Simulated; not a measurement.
# PdLi2O2, a composed functional: a self-consistent calculation at fixed positions

Program: an electronic-structure code (development build), plane waves with its own PAW datasets. The cell is strained, with displaced atoms. It was generated, and needn't be a real material.

## Input

Lengths are in Å, energies in eV and positions fractional. Keys for the starting density, mixing and convergence are left out.

```yaml
crystal:
  lattice:
    - [0.030999, 2.961867, 0.053988]
    - [3.662276, 0.03897, -0.040011]
    - [1.896673, 1.415544, -4.509861]
  atoms:
    - { symbol: Pd, position: [0.061293, 0.97893, 0.997], spin: 1.0 }
    - { symbol: Li, position: [0.271545, 0.287464, 0.471085] }
    - { symbol: Li, position: [0.81621, 0.762911, 0.499633] }
    - { symbol: O, position: [0.677002, 0.055058, 0.714626] }
    - { symbol: O, position: [0.40204, 0.870854, 0.285251] }
kpoints:
  mp_grid: { grid: [4, 3, 2], shift: [0, 0, 0] }
magnetization:
  spin_polarized: true
scf:
  occupations: { method: fermi_dirac }
hamiltonian:
  pseudopotentials: { kind: paw }
  xc:
    exchange: pbe
    correlation: pbe
    exx: { coeff: 0.133, omega: 0.14 }
basis:
  ecutwfc: 420
```

## Result

The hybrid ran on the mesh above. Its free energy and density were then corrected to a 6×5×4 mesh, by adding the change that a PBE run showed between the two meshes.

- Free energy: -8519.1688 eV per cell, -1703.8338 eV per atom (its zero depends on the PAW datasets)
- Valence electrons: 36
- k-points at the start of the run: 14
- Spin: collinear, with every site's spin moment under 0.01 μB

Electrons near each atom are the smooth valence density's integral over a sphere (radii in Å: Pd 1.40, Li 1.40, O 0.95). The spheres may overlap, only waves up to 11 Å⁻¹ are summed, and the values aren't ionic charges.

| Atom | Electrons |
|---|---|
| Pd 1 | 17.93 |
| Li 2 | 4.07 |
| Li 3 | 4.95 |
| O 4 | 5.80 |
| O 5 | 5.82 |

Long-wave Fourier components of the smooth valence density, as the integral over the cell of the density times exp(-iG·r), in electrons:

| h k l | d, Å | Re | Im |
|---|---|---|---|
| 0 0 1 | 4.514 | 7.65 | -0.14 |
| 0 1 1 | 3.420 | 15.7 | 2.66 |
| 0 1 0 | 3.366 | 19.9 | 3.57 |
| 1 0 0 | 2.844 | 5.37 | -2.94 |
| 1 0 1 | 2.782 | 4.48 | -2.52 |
| 0 1 2 | 2.351 | 2.22 | -0.16 |
| 1 1 1 | 2.326 | 5.04 | -3.11 |
| 0 1 -1 | 2.299 | 4.17 | -0.34 |
| 1 -1 0 | 2.278 | 4.80 | -1.57 |
| 0 0 2 | 2.257 | 5.65 | 0.92 |
| 1 0 -1 | 2.151 | 13.4 | -4.69 |
| 1 1 0 | 2.081 | 4.07 | -0.65 |
| 1 0 2 | 2.072 | 14.1 | -4.24 |
| 1 -1 -1 | 2.069 | 6.56 | -4.84 |

This state isn't known to be the ground state.
